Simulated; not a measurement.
# As2Mn2O7, PBE: a self-consistent calculation at fixed positions

Program: an electronic-structure code (development build), plane waves with its own PAW datasets. The cell is strained, with displaced atoms. It was generated, and needn't be a real material.

## Input

Lengths are in Å, energies in eV and positions fractional. Keys for the starting density, mixing and convergence are left out.

```yaml
crystal:
  lattice:
    - [3.365622, 4.317659, -0.024179]
    - [3.274834, -4.247719, 0.099268]
    - [0.988656, 0.076978, -4.602987]
  atoms:
    - { symbol: As, position: [0.775483, 0.789389, 0.423327] }
    - { symbol: As, position: [0.221355, 0.217229, 0.564262] }
    - { symbol: Mn, position: [0.710406, 0.33836, 0.005265] }
    - { symbol: Mn, position: [0.276638, 0.693431, 0.990654] }
    - { symbol: O, position: [0.581338, 0.615994, 0.741857] }
    - { symbol: O, position: [0.369889, 0.376338, 0.293084] }
    - { symbol: O, position: [0.984038, 0.001027, 0.483789] }
    - { symbol: O, position: [0.593795, 0.912591, 0.251202] }
    - { symbol: O, position: [0.086135, 0.381794, 0.773467] }
    - { symbol: O, position: [0.369945, 0.055991, 0.788144] }
    - { symbol: O, position: [0.907676, 0.599926, 0.247167] }
kpoints:
  mp_grid: { grid: [4, 4, 4], shift: [0.0, 0.5, 0.0] }
magnetization:
  spin_polarized: false
scf:
  occupations: { method: fermi_dirac }
  lower_state_search: "off"
hamiltonian:
  pseudopotentials: { kind: paw }
  xc: pbe
basis:
  ecutwfc: 420
```

## Result

- Free energy: -21469.1905 eV per cell, -1951.7446 eV per atom (its zero depends on the PAW datasets)
- Energy extrapolated to zero smearing: -21468.9600 eV per cell
- Valence electrons: 102
- k-points at the start of the run: 32
- Spin: not polarised

Electrons near each atom are the smooth valence density's integral over a sphere (radii in Å: As 1.40, Mn 1.40, O 0.95). The spheres may overlap, only waves up to 11 Å⁻¹ are summed, and the values aren't ionic charges.

| Atom | Electrons |
|---|---|
| As 1 | 18.35 |
| As 2 | 18.31 |
| Mn 3 | 14.17 |
| Mn 4 | 14.37 |
| O 5 | 5.76 |
| O 6 | 6.11 |
| O 7 | 6.35 |
| O 8 | 5.86 |
| O 9 | 5.89 |
| O 10 | 5.75 |
| O 11 | 5.89 |

Long-wave Fourier components of the smooth valence density, as its integral over the cell times exp(-iG·r), in electrons:

| h k l | d, Å | Re | Im |
|---|---|---|---|
| 1 0 0 | 5.218 | -3.33 | -1.72 |
| 0 1 0 | 5.144 | -6.90 | 1.29 |
| 0 0 1 | 4.612 | -1.65 | -1.06 |
| 1 -1 0 | 4.281 | 12.2 | 0.02 |
| 1 0 1 | 3.806 | 4.20 | -1.40 |
| 0 1 1 | 3.700 | -5.74 | 0.83 |
| 1 1 0 | 3.254 | -10.2 | -3.01 |
| 0 1 -1 | 3.218 | -27.8 | 1.75 |
| 1 0 -1 | 3.187 | -25.9 | -0.01 |
| 1 -1 1 | 3.184 | -42.7 | -4.96 |
| 1 -1 -1 | 3.093 | -39.6 | -3.04 |
| 1 1 1 | 2.949 | 44.6 | -0.59 |
| 2 -1 0 | 2.628 | 13.4 | 1.24 |
| 2 0 0 | 2.609 | -23.6 | 0.07 |

This state isn't known to be the ground state.
